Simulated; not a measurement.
# Co2ScSn, PBE: a self-consistent calculation at fixed positions

Program: an electronic-structure code (development build), plane waves with its own PAW datasets. The cell matches entry 1524743 of the Crystallography Open Database, at 1.047 times its volume per atom.

## Input

Lengths are in Å, energies in eV and positions fractional. Keys for the starting density, mixing and convergence are left out.

```yaml
crystal:
  lattice:
    - [0.0, 3.14134141, 3.14134141]
    - [3.14134141, 0.0, 3.14134141]
    - [3.14134141, 3.14134141, 0.0]
  atoms:
    - { symbol: Co, position: [0.25, 0.25, 0.25] }
    - { symbol: Co, position: [0.75, 0.75, 0.75] }
    - { symbol: Sc, position: [0.5, 0.5, 0.5] }
    - { symbol: Sn, position: [0.0, 0.0, 0.0] }
kpoints:
  mp_grid: { grid: [5, 5, 5], shift: [0.0, 0.0, 0.0] }
magnetization:
  spin_polarized: false
scf:
  occupations: { method: fermi_dirac }
  lower_state_search: "off"
hamiltonian:
  pseudopotentials: { kind: paw }
  xc: pbe
basis:
  ecutwfc: 420
```

## Result

- Free energy: -18413.7763 eV per cell, -4603.4441 eV per atom (its zero depends on the PAW datasets)
- Energy extrapolated to zero smearing: -18413.7070 eV per cell
- Valence electrons: 59
- k-points at the start of the run: 10
- Spin: not polarised

Electrons near each atom are the smooth valence density's integral over a sphere (radii in Å: Co 1.39, Sc 1.40, Sn 1.40). The spheres may overlap, only waves up to 11 Å⁻¹ are summed, and the values aren't ionic charges.

| Atom | Electrons |
|---|---|
| Co 1 | 16.74 |
| Co 2 | 16.74 |
| Sc 3 | 9.77 |
| Sn 4 | 12.46 |

Long-wave Fourier components of the smooth valence density, as its integral over the cell times exp(-iG·r), in electrons:

| h k l | d, Å | Re | Im |
|---|---|---|---|
| 0 0 1 | 3.627 | 2.10 | 0.00 |
| 0 1 0 | 3.627 | 2.10 | 0.00 |
| 1 0 0 | 3.627 | 2.10 | 0.00 |
| 1 1 1 | 3.627 | 2.10 | 0.00 |
| 0 1 1 | 3.141 | -10.8 | 0.00 |
| 1 0 1 | 3.141 | -10.8 | 0.00 |
| 1 1 0 | 3.141 | -10.8 | 0.00 |
| 0 1 -1 | 2.221 | 31.4 | 0.00 |
| 1 0 -1 | 2.221 | 31.4 | 0.00 |
| 1 1 2 | 2.221 | 31.4 | 0.00 |
| 1 2 1 | 2.221 | 31.4 | 0.00 |
| 1 -1 0 | 2.221 | 31.4 | 0.00 |
| 2 1 1 | 2.221 | 31.4 | 0.00 |
| 0 1 2 | 1.894 | 1.07 | 0.00 |

This state isn't known to be the ground state.
